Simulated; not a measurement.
# Pr3Ge4Li4, PBE: a self-consistent calculation at fixed positions

Program: an electronic-structure code (development build), plane waves with its own PAW datasets. The cell is strained, with displaced atoms. It was generated, and needn't be a real material.

## Input

Lengths are in Å, energies in eV and positions fractional. Keys for the starting density, mixing and convergence are left out.

```yaml
crystal:
  lattice:
    - [-0.068863, 6.835264, -0.05612]
    - [4.477333, -0.044695, -0.00264]
    - [2.208614, 3.455705, -7.384491]
  atoms:
    - { symbol: Pr, position: [0.965929, 0.978014, 0.027262] }
    - { symbol: Pr, position: [0.348095, 0.826102, 0.261404] }
    - { symbol: Pr, position: [0.627448, 0.24562, 0.709235] }
    - { symbol: Ge, position: [0.672587, 0.498122, 0.007064] }
    - { symbol: Ge, position: [0.313762, 0.507627, 0.980237] }
    - { symbol: Ge, position: [0.269374, 0.194292, 0.556021] }
    - { symbol: Ge, position: [0.802394, 0.743411, 0.426031] }
    - { symbol: Li, position: [0.641499, 0.325881, 0.313167] }
    - { symbol: Li, position: [0.006362, 0.355579, 0.314764] }
    - { symbol: Li, position: [0.383184, 0.636077, 0.663159] }
    - { symbol: Li, position: [0.966101, 0.649362, 0.683006] }
kpoints:
  mp_grid: { grid: [3, 4, 3], shift: [0.0, 0.5, 0.0] }
magnetization:
  spin_polarized: false
scf:
  occupations: { method: fermi_dirac }
  lower_state_search: "off"
hamiltonian:
  pseudopotentials: { kind: paw }
  xc: pbe
basis:
  ecutwfc: 420
```

## Result

- Free energy: -38805.8018 eV per cell, -3527.8002 eV per atom (its zero depends on the PAW datasets)
- Energy extrapolated to zero smearing: -38805.1230 eV per cell
- Valence electrons: 107
- k-points at the start of the run: 18
- Spin: not polarised

Electrons near each atom are the smooth valence density's integral over a sphere (radii in Å: Pr 1.40, Ge 1.40, Li 1.40). The spheres may overlap, only waves up to 11 Å⁻¹ are summed, and the values aren't ionic charges.

| Atom | Electrons |
|---|---|
| Pr 1 | 10.41 |
| Pr 2 | 10.39 |
| Pr 3 | 10.53 |
| Ge 4 | 13.05 |
| Ge 5 | 13.02 |
| Ge 6 | 12.88 |
| Ge 7 | 13.11 |
| Li 8 | 3.04 |
| Li 9 | 2.97 |
| Li 10 | 3.11 |
| Li 11 | 2.79 |

Long-wave Fourier components of the smooth valence density, as its integral over the cell times exp(-iG·r), in electrons:

| h k l | d, Å | Re | Im |
|---|---|---|---|
| 0 0 1 | 7.354 | 4.70 | -2.72 |
| 1 0 1 | 6.237 | -2.05 | -4.15 |
| 1 0 0 | 6.159 | -9.85 | 0.83 |
| 0 1 1 | 4.284 | 1.59 | -1.77 |
| 0 1 0 | 4.281 | -12.7 | 1.06 |
| 1 0 2 | 4.015 | -3.39 | 3.05 |
| 1 0 -1 | 3.953 | -4.05 | 5.87 |
| 1 -1 0 | 3.780 | 20.5 | -12.0 |
| 1 1 1 | 3.711 | 21.1 | 2.89 |
| 0 0 2 | 3.677 | 24.1 | -1.98 |
| 2 0 1 | 3.417 | 17.6 | -5.01 |
| 1 -1 1 | 3.373 | 3.42 | 10.4 |
| 1 -1 -1 | 3.351 | -3.26 | 8.71 |
| 1 1 2 | 3.326 | -7.59 | -1.18 |

This state isn't known to be the ground state.
